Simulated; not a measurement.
# Ga6H6Sr3, r2SCAN: a self-consistent calculation at fixed positions

Program: an electronic-structure code (development build), plane waves with its own PAW datasets. The cell is a slab in vacuum. It was generated, and needn't be a real material.

## Input

Lengths are in Å, energies in eV and positions fractional. Keys for the starting density, mixing and convergence are left out.

```yaml
crystal:
  lattice:
    - [6.394478, 0.0, 0.0]
    - [1.410179, -4.095577, 0.0]
    - [0.0, 0.0, 25.04838231]
  atoms:
    - { symbol: Ga, position: [0.575745, 0.374682, 0.33934327] }
    - { symbol: Ga, position: [0.970099, 0.653898, 0.45712089] }
    - { symbol: Ga, position: [0.370895, 0.938497, 0.56968474] }
    - { symbol: Ga, position: [0.671756, 0.82944, 0.3906275] }
    - { symbol: Ga, position: [0.057256, 0.117462, 0.50431157] }
    - { symbol: Ga, position: [0.44902, 0.400756, 0.61934624] }
    - { symbol: H, position: [0.194108, 0.560065, 0.41292365] }
    - { symbol: H, position: [0.589882, 0.828052, 0.53281956] }
    - { symbol: H, position: [0.97889, 0.133822, 0.64823923] }
    - { symbol: H, position: [0.457217, 0.914, 0.42958314] }
    - { symbol: H, position: [0.837578, 0.224459, 0.54243458] }
    - { symbol: H, position: [0.239035, 0.52466, 0.66065673] }
    - { symbol: Sr, position: [0.143064, 0.081063, 0.36044808] }
    - { symbol: Sr, position: [0.514311, 0.396246, 0.47810277] }
    - { symbol: Sr, position: [0.902995, 0.666445, 0.59686609] }
kpoints:
  mp_grid: { grid: [3, 5, 1], shift: [0.0, 0.0, 0.0] }
magnetization:
  spin_polarized: false
scf:
  occupations: { method: fermi_dirac }
  lower_state_search: "off"
hamiltonian:
  pseudopotentials: { kind: paw }
  xc: r2scan
efield:
  axis: 3
  dipole_correction: true
basis:
  ecutwfc: 500
```

## Result

- Free energy: -33505.3508 eV per cell, -2233.6901 eV per atom (its zero depends on the PAW datasets)
- Energy extrapolated to zero smearing: -33505.2655 eV per cell
- Valence electrons: 114
- k-points at the start of the run: 8
- Spin: not polarised

Electrons near each atom are the smooth valence density's integral over a sphere (radii in Å: Ga 1.40, H 0.66, Sr 1.40). The spheres may overlap, only waves up to 11 Å⁻¹ are summed, and the values aren't ionic charges.

| Atom | Electrons |
|---|---|
| Ga 1 | 11.90 |
| Ga 2 | 12.27 |
| Ga 3 | 12.32 |
| Ga 4 | 12.33 |
| Ga 5 | 12.33 |
| Ga 6 | 12.06 |
| H 7 | 0.67 |
| H 8 | 0.71 |
| H 9 | 0.57 |
| H 10 | 0.70 |
| H 11 | 0.69 |
| H 12 | 0.66 |
| Sr 13 | 7.97 |
| Sr 14 | 8.05 |
| Sr 15 | 8.01 |

Long-wave Fourier components of the smooth valence density, as its integral over the cell times exp(-iG·r), in electrons:

| h k l | d, Å | Re | Im |
|---|---|---|---|
| 0 0 1 | 25.048 | -92.3 | -10.0 |
| 0 0 2 | 12.524 | 42.2 | 9.17 |
| 0 0 3 | 8.350 | 3.90 | 1.71 |
| 0 0 4 | 6.262 | -22.4 | -11.2 |
| 1 0 0 | 6.046 | -9.07 | 0.02 |
| 1 0 1 | 5.877 | 13.4 | 2.05 |
| 1 0 -1 | 5.877 | -7.89 | 0.37 |
| 1 0 2 | 5.445 | -4.52 | -0.97 |
| 1 0 -2 | 5.445 | 26.7 | -6.84 |
| 0 0 5 | 5.010 | 13.6 | 8.91 |
| 1 0 3 | 4.897 | -8.40 | -4.15 |
| 1 0 -3 | 4.897 | -35.3 | 16.1 |
| 1 0 4 | 4.350 | 15.2 | 8.64 |
| 1 0 -4 | 4.350 | 29.8 | -20.5 |

This state isn't known to be the ground state.
